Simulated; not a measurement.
# NiBr2, PBE: a self-consistent calculation at fixed positions

Program: an electronic-structure code (development build), plane waves with its own PAW datasets. The cell is a known structure type with other elements put in, then strained and with its atoms displaced. It was generated, and needn't be a real material.

## Input

Lengths are in Å, energies in eV and positions fractional. Keys for the starting density, mixing and convergence are left out.

```yaml
crystal:
  lattice:
    - [0.041949, 3.569685, -0.006535]
    - [3.556145, -1.741316, 0.019814]
    - [-0.128888, 1.794887, -5.902736]
  atoms:
    - { symbol: Ni, position: [0.947026, 0.97106, 0.010968] }
    - { symbol: Br, position: [0.687974, 0.183798, 0.758299] }
    - { symbol: Br, position: [0.279099, 0.796852, 0.246824] }
kpoints:
  mp_grid: { grid: [6, 5, 3], shift: [0.0, 0.0, 0.5] }
magnetization:
  spin_polarized: false
scf:
  occupations: { method: fermi_dirac, width: 0.0196 }
  lower_state_search: "off"
hamiltonian:
  pseudopotentials: { kind: paw }
  xc: pbe
basis:
  ecutwfc: 420
```

## Result

- Free energy: -11406.6672 eV per cell, -3802.2224 eV per atom (its zero depends on the PAW datasets)
- Energy extrapolated to zero smearing: -11406.6645 eV per cell
- Valence electrons: 32
- k-points at the start of the run: 46
- Spin: not polarised

Electrons near each atom are the smooth valence density's integral over a sphere (radii in Å: Ni 1.38, Br 1.40). The spheres may overlap, only waves up to 11 Å⁻¹ are summed, and the values aren't ionic charges.

| Atom | Electrons |
|---|---|
| Ni 1 | 17.49 |
| Br 2 | 6.04 |
| Br 3 | 6.09 |

Long-wave Fourier components of the smooth valence density, as the integral over the cell of the density times exp(-iG·r), in electrons:

| h k l | d, Å | Re | Im |
|---|---|---|---|
| 0 0 1 | 5.899 | 16.9 | -1.14 |
| 0 1 0 | 3.575 | 16.9 | 2.78 |
| 1 0 0 | 3.118 | 11.3 | 4.34 |
| 1 0 1 | 3.102 | 7.48 | 3.10 |
| 0 1 -1 | 3.099 | 7.86 | 3.00 |
| 1 -1 1 | 3.068 | 13.0 | 1.11 |
| 1 -1 0 | 3.042 | 7.70 | 1.83 |
| 0 1 1 | 3.017 | 18.7 | 1.76 |
| 0 0 2 | 2.949 | 7.88 | -1.69 |
| 1 0 -1 | 2.506 | 14.9 | 5.29 |
| 1 -1 2 | 2.485 | 15.9 | 0.20 |
| 1 0 2 | 2.481 | 12.8 | 2.43 |
| 1 -1 -1 | 2.445 | 11.9 | 2.66 |
| 0 1 -2 | 2.309 | 9.84 | 3.59 |

This state isn't known to be the ground state. Spin polarisation was switched off, and a magnetic state may lie much lower.
